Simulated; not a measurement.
# K2CdInSeO6, a composed functional: a self-consistent calculation at fixed positions

Program: an electronic-structure code (development build), plane waves with its own PAW datasets. The cell is a crystal's, with a point defect. It was generated, and needn't be a real material.

## Input

Lengths are in Å, energies in eV and positions fractional. Keys for the starting density, mixing and convergence are left out.

```yaml
crystal:
  lattice:
    - [5.718603, 0.032447, 0.04321]
    - [-2.831201, 5.014918, 0.003955]
    - [0.029168, -3.321373, 6.375323]
  atoms:
    - { symbol: K, position: [0.808755, 0.608966, 0.423794] }
    - { symbol: K, position: [0.208782, 0.382505, 0.591514] }
    - { symbol: Cd, position: [0.991263, 0.981239, 0.984363] }
    - { symbol: In, position: [0.616028, 0.237509, 0.863216] }
    - { symbol: Se, position: [0.361234, 0.71855, 0.112896] }
    - { symbol: O, position: [0.748886, 0.027501, 0.756253] }
    - { symbol: O, position: [0.758311, 0.474472, 0.763482] }
    - { symbol: O, position: [0.285401, 0.032315, 0.738564] }
    - { symbol: O, position: [0.23908, 0.952908, 0.227568] }
    - { symbol: O, position: [0.724045, 0.002101, 0.237747] }
    - { symbol: O, position: [0.278007, 0.560681, 0.258474] }
kpoints:
  mp_grid: { grid: [4, 4, 3], shift: [0.5, 0.0, 0.0] }
magnetization:
  spin_polarized: false
scf:
  occupations: { method: fermi_dirac }
  lower_state_search: "off"
hamiltonian:
  pseudopotentials: { kind: paw }
  xc: { exchange: r2scan, correlation: pbe }
basis:
  ecutwfc: 500
```

## Result

- Free energy: -25844.0142 eV per cell, -2349.4558 eV per atom (its zero depends on the PAW datasets)
- Energy extrapolated to zero smearing: -25843.9403 eV per cell
- Valence electrons: 103
- k-points at the start of the run: 24
- Spin: not polarised

Electrons near each atom are the smooth valence density's integral over a sphere (radii in Å: K 1.40, Cd 1.40, In 1.40, Se 1.40, O 0.95). The spheres may overlap, only waves up to 11 Å⁻¹ are summed, and the values aren't ionic charges.

| Atom | Electrons |
|---|---|
| K 1 | 7.83 |
| K 2 | 7.82 |
| Cd 3 | 18.55 |
| In 4 | 14.21 |
| Se 5 | 16.92 |
| O 6 | 5.84 |
| O 7 | 5.87 |
| O 8 | 5.83 |
| O 9 | 5.74 |
| O 10 | 5.66 |
| O 11 | 5.91 |

Long-wave Fourier components of the smooth valence density, as its integral over the cell times exp(-iG·r), in electrons:

| h k l | d, Å | Re | Im |
|---|---|---|---|
| 0 0 1 | 6.392 | 23.9 | 1.77 |
| 1 0 0 | 4.855 | 2.61 | -2.56 |
| 0 1 -1 | 4.854 | -1.93 | 2.05 |
| 1 -1 0 | 4.781 | 0.98 | 1.88 |
| 0 1 0 | 4.473 | 15.3 | 5.25 |
| 1 -1 1 | 4.411 | 17.2 | 5.76 |
| 1 0 -1 | 4.397 | 17.7 | -3.39 |
| 1 0 1 | 3.490 | -12.5 | 0.29 |
| 0 1 -2 | 3.453 | -12.9 | 2.51 |
| 1 -1 -1 | 3.429 | -13.5 | -0.69 |
| 0 0 2 | 3.196 | -8.36 | -1.73 |
| 0 1 1 | 3.065 | 40.8 | 7.45 |
| 1 -1 2 | 3.043 | 39.9 | 3.24 |
| 1 0 -2 | 3.016 | 39.8 | -5.08 |

This state isn't known to be the ground state.
